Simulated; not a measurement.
# Mg2Fe4O8Ge, PBE: a self-consistent calculation at fixed positions

Program: an electronic-structure code (development build), plane waves with its own PAW datasets. The cell is a crystal's, with a point defect. It was generated, and needn't be a real material.

## Input

Lengths are in Å, energies in eV and positions fractional. Keys for the starting density, mixing and convergence are left out.

```yaml
crystal:
  lattice:
    - [0.008965, 4.482033, 4.357205]
    - [4.280681, 0.076971, 4.289199]
    - [4.353537, 4.486882, 0.004116]
  atoms:
    - { symbol: Mg, position: [0.016606, 0.996917, 0.997505] }
    - { symbol: Mg, position: [0.259958, 0.251565, 0.2541] }
    - { symbol: Fe, position: [0.615842, 0.627202, 0.647087], spin: 4.0 }
    - { symbol: Fe, position: [0.139482, 0.623257, 0.615158], spin: 4.0 }
    - { symbol: Fe, position: [0.652352, 0.622394, 0.120893], spin: 4.0 }
    - { symbol: Fe, position: [0.611169, 0.145611, 0.624229], spin: 4.0 }
    - { symbol: O, position: [0.357139, 0.378138, 0.378192] }
    - { symbol: O, position: [0.3927, 0.87656, 0.859548] }
    - { symbol: O, position: [0.358556, 0.40339, 0.862576] }
    - { symbol: O, position: [0.881145, 0.378988, 0.858071] }
    - { symbol: O, position: [0.879528, 0.379562, 0.372712] }
    - { symbol: O, position: [0.870862, 0.858994, 0.887998] }
    - { symbol: O, position: [0.367954, 0.868514, 0.384228] }
    - { symbol: O, position: [0.87756, 0.906107, 0.364271] }
    - { symbol: Ge, position: [0.945613, 0.128307, 0.289921] }
kpoints:
  mp_grid: { grid: [4, 4, 4], shift: [0.5, 0.0, 0.5] }
magnetization:
  spin_polarized: true
scf:
  occupations: { method: fermi_dirac }
hamiltonian:
  pseudopotentials: { kind: paw }
  xc: pbe
total_charge: 1
basis:
  ecutwfc: 420
```

## Result

- Free energy: -30604.1500 eV per cell, -2040.2767 eV per atom (its zero depends on the PAW datasets)
- Energy extrapolated to zero smearing: -30604.0637 eV per cell
- Valence electrons: 145
- k-points at the start of the run: 32
- Spin: collinear
- Total spin moment of the cell: about 17.1 μB

Electrons near each atom are the smooth valence density's integral over a sphere (radii in Å: Mg 1.40, Fe 1.40, O 0.95, Ge 1.40). The spheres may overlap, only waves up to 11 Å⁻¹ are summed, and the values aren't ionic charges. The spin moments are the program's own, from other spheres that don't overlap.

| Atom | Electrons | Spin moment, μB |
|---|---|---|
| Mg 1 | 10.45 | 0.01 |
| Mg 2 | 10.51 | 0.01 |
| Fe 3 | 15.22 | 3.50 |
| Fe 4 | 15.36 | 3.66 |
| Fe 5 | 15.33 | 3.52 |
| Fe 6 | 15.69 | 3.21 |
| O 7 | 5.65 | 0.29 |
| O 8 | 5.64 | 0.31 |
| O 9 | 5.62 | 0.36 |
| O 10 | 5.63 | 0.21 |
| O 11 | 5.87 | 0.07 |
| O 12 | 5.62 | 0.34 |
| O 13 | 5.63 | 0.23 |
| O 14 | 6.24 | 0.04 |
| Ge 15 | 16.62 | -0.02 |

Long-wave Fourier components of the smooth valence density, as its integral over the cell times exp(-iG·r), in electrons:

| h k l | d, Å | Re | Im |
|---|---|---|---|
| 1 1 1 | 5.066 | -19.2 | -20.0 |
| 0 0 1 | 5.062 | -13.7 | 1.35 |
| 1 0 0 | 5.054 | -0.19 | 12.4 |
| 0 1 0 | 4.949 | -4.99 | 1.82 |
| 1 0 1 | 4.445 | 4.11 | -11.2 |
| 1 1 0 | 4.320 | 9.72 | -5.09 |
| 0 1 1 | 4.312 | -10.9 | -4.64 |
| 1 1 2 | 3.124 | 9.06 | 11.4 |
| 2 1 1 | 3.124 | 10.3 | -12.9 |
| 1 0 -1 | 3.075 | 9.12 | 16.3 |
| 0 1 -1 | 3.073 | 19.7 | 13.5 |
| 1 -1 0 | 3.066 | 18.0 | 7.85 |
| 1 2 1 | 3.029 | 4.22 | -3.89 |
| 2 1 2 | 2.688 | 6.70 | -19.6 |

This state isn't known to be the ground state.
